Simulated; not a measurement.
# Co5Y, r2SCAN: a self-consistent calculation at fixed positions

Program: an electronic-structure code (development build), plane waves with its own PAW datasets. The cell is a known structure type with other elements put in, then strained and with its atoms displaced. It was generated, and needn't be a real material.

## Input

Lengths are in Å, energies in eV and positions fractional. Keys for the starting density, mixing and convergence are left out.

```yaml
crystal:
  lattice:
    - [2.335839, 4.046044, 3.6e-05]
    - [-2.334564, 4.045307, -0.000113]
    - [0.000124, -3.7e-05, 3.89557]
  atoms:
    - { symbol: Co, position: [0.511928, 0.492767, 0.504625] }
    - { symbol: Co, position: [0.429406, 0.029144, 0.468265] }
    - { symbol: Co, position: [0.999858, 0.557767, 0.582668] }
    - { symbol: "Y", position: [0.012631, 0.043664, 0.938426] }
    - { symbol: Co, position: [0.33995, 0.361406, 0.00878] }
    - { symbol: Co, position: [0.736491, 0.649254, 0.0328] }
kpoints:
  mp_grid: { grid: [5, 5, 5], shift: [0.0, 0.0, 0.5] }
magnetization:
  spin_polarized: false
scf:
  occupations: { method: fermi_dirac }
  lower_state_search: "off"
hamiltonian:
  pseudopotentials: { kind: paw }
  xc: r2scan
basis:
  ecutwfc: 500
```

## Result

- Free energy: -29514.4589 eV per cell, -4919.0765 eV per atom (its zero depends on the PAW datasets)
- Energy extrapolated to zero smearing: -29514.2845 eV per cell
- Valence electrons: 96
- k-points at the start of the run: 63
- Spin: not polarised

Electrons near each atom are the smooth valence density's integral over a sphere (radii in Å: Co 1.39, Y 1.40). The spheres may overlap, only waves up to 11 Å⁻¹ are summed, and the values aren't ionic charges.

| Atom | Electrons |
|---|---|
| Co 1 | 17.25 |
| Co 2 | 17.19 |
| Co 3 | 17.64 |
| Y 4 | 9.25 |
| Co 5 | 17.38 |
| Co 6 | 17.37 |

Long-wave Fourier components of the smooth valence density, as its integral over the cell times exp(-iG·r), in electrons:

| h k l | d, Å | Re | Im |
|---|---|---|---|
| 1 1 0 | 4.046 | -21.3 | 2.71 |
| 1 0 0 | 4.045 | -14.7 | -3.46 |
| 0 1 0 | 4.044 | -24.5 | 0.48 |
| 0 0 1 | 3.896 | -5.88 | 3.57 |
| 1 1 -1 | 2.806 | 3.94 | 1.03 |
| 1 0 1 | 2.806 | 10.4 | 15.8 |
| 1 1 1 | 2.806 | -2.30 | 2.70 |
| 1 0 -1 | 2.806 | 8.34 | -4.83 |
| 0 1 -1 | 2.806 | 0.29 | 2.78 |
| 0 1 1 | 2.806 | -0.84 | -6.65 |
| 2 1 0 | 2.336 | 8.93 | 0.05 |
| 1 2 0 | 2.335 | 9.94 | -16.8 |
| 1 -1 0 | 2.335 | 15.4 | -14.9 |
| 2 2 0 | 2.023 | 20.8 | 0.02 |

This state isn't known to be the ground state.
